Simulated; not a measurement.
# Cl2Gd2C, a composed functional: a self-consistent calculation at fixed positions

Program: an electronic-structure code (development build), plane waves with its own PAW datasets. The cell matches entry 8103850 of the Crystallography Open Database, at 1.014 times its volume per atom.

## Input

Lengths are in Å, energies in eV and positions fractional. Keys for the starting density, mixing and convergence are left out.

```yaml
crystal:
  lattice:
    - [1.890488, 3.274419, 0.0]
    - [-1.890488, 3.274419, 0.0]
    - [0.0, 0.0, 9.503732]
  atoms:
    - { symbol: Cl, position: [0.3333, 0.3334, 0.8343] }
    - { symbol: Cl, position: [0.6667, 0.6666, 0.1657] }
    - { symbol: Gd, position: [0.3333, 0.3334, 0.35475], spin: 7.0 }
    - { symbol: Gd, position: [0.6667, 0.6666, 0.64525], spin: 7.0 }
    - { symbol: C, position: [0.0, 0.0, 0.5] }
kpoints:
  mp_grid: { grid: [6, 6, 2], shift: [0, 0, 0] }
magnetization:
  spin_polarized: true
scf:
  occupations: { method: fermi_dirac }
hamiltonian:
  pseudopotentials: { kind: paw }
  xc: { preset: r2scan0, exx: 0.111 }
basis:
  ecutwfc: 500
```

## Result

- Free energy: -21117.7181 eV per cell, -4223.5436 eV per atom (its zero depends on the PAW datasets)
- Energy extrapolated to zero smearing: -21117.7179 eV per cell
- Valence electrons: 54
- k-points at the start of the run: 26
- Spin: collinear
- Total spin moment of the cell: about 14.0 μB

Electrons near each atom are the smooth valence density's integral over a sphere (radii in Å: Cl 1.28, Gd 1.40, C 1.06). The spheres may overlap, only waves up to 11 Å⁻¹ are summed, and the values aren't ionic charges. The spin moments are the program's own, from other spheres that don't overlap.

| Atom | Electrons | Spin moment, μB |
|---|---|---|
| Cl 1 | 6.26 | -0.02 |
| Cl 2 | 6.26 | -0.02 |
| Gd 3 | 15.66 | 6.98 |
| Gd 4 | 15.66 | 6.98 |
| C 5 | 3.66 | -0.19 |

Long-wave Fourier components of the smooth valence density, as its integral over the cell times exp(-iG·r), in electrons:

| h k l | d, Å | Re | Im |
|---|---|---|---|
| 0 0 1 | 9.504 | -17.7 | 0.00 |
| 0 0 2 | 4.752 | -8.57 | 0.00 |
| 0 1 0 | 3.274 | -12.3 | 0.00 |
| 1 0 0 | 3.274 | -12.3 | 0.00 |
| 1 1 0 | 3.274 | -12.3 | 0.00 |
| 0 0 3 | 3.168 | 9.73 | 0.00 |
| 0 1 1 | 3.096 | -6.98 | 0.00 |
| 0 1 -1 | 3.096 | 11.2 | 0.00 |
| 1 0 1 | 3.096 | -6.99 | 0.00 |
| 1 0 -1 | 3.096 | 11.2 | 0.00 |
| 1 1 1 | 3.096 | 11.2 | 0.00 |
| 1 1 -1 | 3.096 | -6.99 | 0.00 |
| 0 1 2 | 2.696 | 26.4 | 0.00 |
| 0 1 -2 | 2.696 | -14.2 | 0.00 |

This state isn't known to be the ground state.
